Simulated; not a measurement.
# In5OsYb, PBE with spin-orbit coupling: a self-consistent calculation at fixed positions

Program: an electronic-structure code (development build), plane waves with its own PAW datasets. The cell is a known structure type with other elements put in, at an estimated volume. It was generated, and needn't be a real material.

## Input

Lengths are in Å, energies in eV and positions fractional. Keys for the starting density, mixing and convergence are left out.

```yaml
crystal:
  lattice:
    - [4.697038, 0.0, 0.0]
    - [0.0, 4.697038, 0.0]
    - [0.0, 0.0, 7.526181]
  atoms:
    - { symbol: In, position: [0.5, 0.5, 0.0] }
    - { symbol: Os, position: [0.0, 0.0, 0.5] }
    - { symbol: In, position: [0.5, 0.0, 0.29974] }
    - { symbol: In, position: [0.0, 0.5, 0.29974] }
    - { symbol: In, position: [0.5, 0.0, 0.70026] }
    - { symbol: In, position: [0.0, 0.5, 0.70026] }
    - { symbol: Yb, position: [0.0, 0.0, 0.0] }
kpoints:
  mp_grid: { grid: [4, 4, 3], shift: [0.0, 0.0, 0.5] }
magnetization:
  noncollinear: true
  spin_orbit: true
scf:
  occupations: { method: fermi_dirac }
hamiltonian:
  pseudopotentials: { kind: paw_fr }
  xc: pbe
basis:
  ecutwfc: 420
```

## Result

- Free energy: -53224.5406 eV per cell, -7603.5058 eV per atom (its zero depends on the PAW datasets)
- Energy extrapolated to zero smearing: -53224.4487 eV per cell
- Valence electrons: 105
- k-points at the start of the run: 12
- Spin: spinor wavefunctions, with every site's spin moment under 0.01 μB

Electrons near each atom are the smooth valence density's integral over a sphere (radii in Å: In 1.40, Os 1.40, Yb 1.40). The spheres may overlap, only waves up to 11 Å⁻¹ are summed, and the values aren't ionic charges.

| Atom | Electrons |
|---|---|
| In 1 | 11.47 |
| Os 2 | 14.78 |
| In 3 | 11.52 |
| In 4 | 11.52 |
| In 5 | 11.52 |
| In 6 | 11.52 |
| Yb 7 | 22.02 |

Long-wave Fourier components of the smooth valence density, as its integral over the cell times exp(-iG·r), in electrons:

| h k l | d, Å | Re | Im |
|---|---|---|---|
| 0 0 1 | 7.526 | 4.97 | 0.00 |
| 0 1 0 | 4.697 | 22.6 | 0.00 |
| 1 0 0 | 4.697 | 22.6 | 0.00 |
| 0 1 1 | 3.985 | -2.01 | 0.00 |
| 0 1 -1 | 3.985 | -2.01 | 0.00 |
| 1 0 1 | 3.985 | -2.01 | 0.00 |
| 1 0 -1 | 3.985 | -2.01 | 0.00 |
| 0 0 2 | 3.763 | 9.50 | 0.00 |
| 1 1 0 | 3.321 | 2.67 | 0.00 |
| 1 -1 0 | 3.321 | 2.67 | 0.00 |
| 1 1 1 | 3.039 | 24.3 | 0.00 |
| 1 1 -1 | 3.039 | 24.3 | 0.00 |
| 1 -1 1 | 3.039 | 24.3 | 0.00 |
| 1 -1 -1 | 3.039 | 24.3 | 0.00 |

This state isn't known to be the ground state.
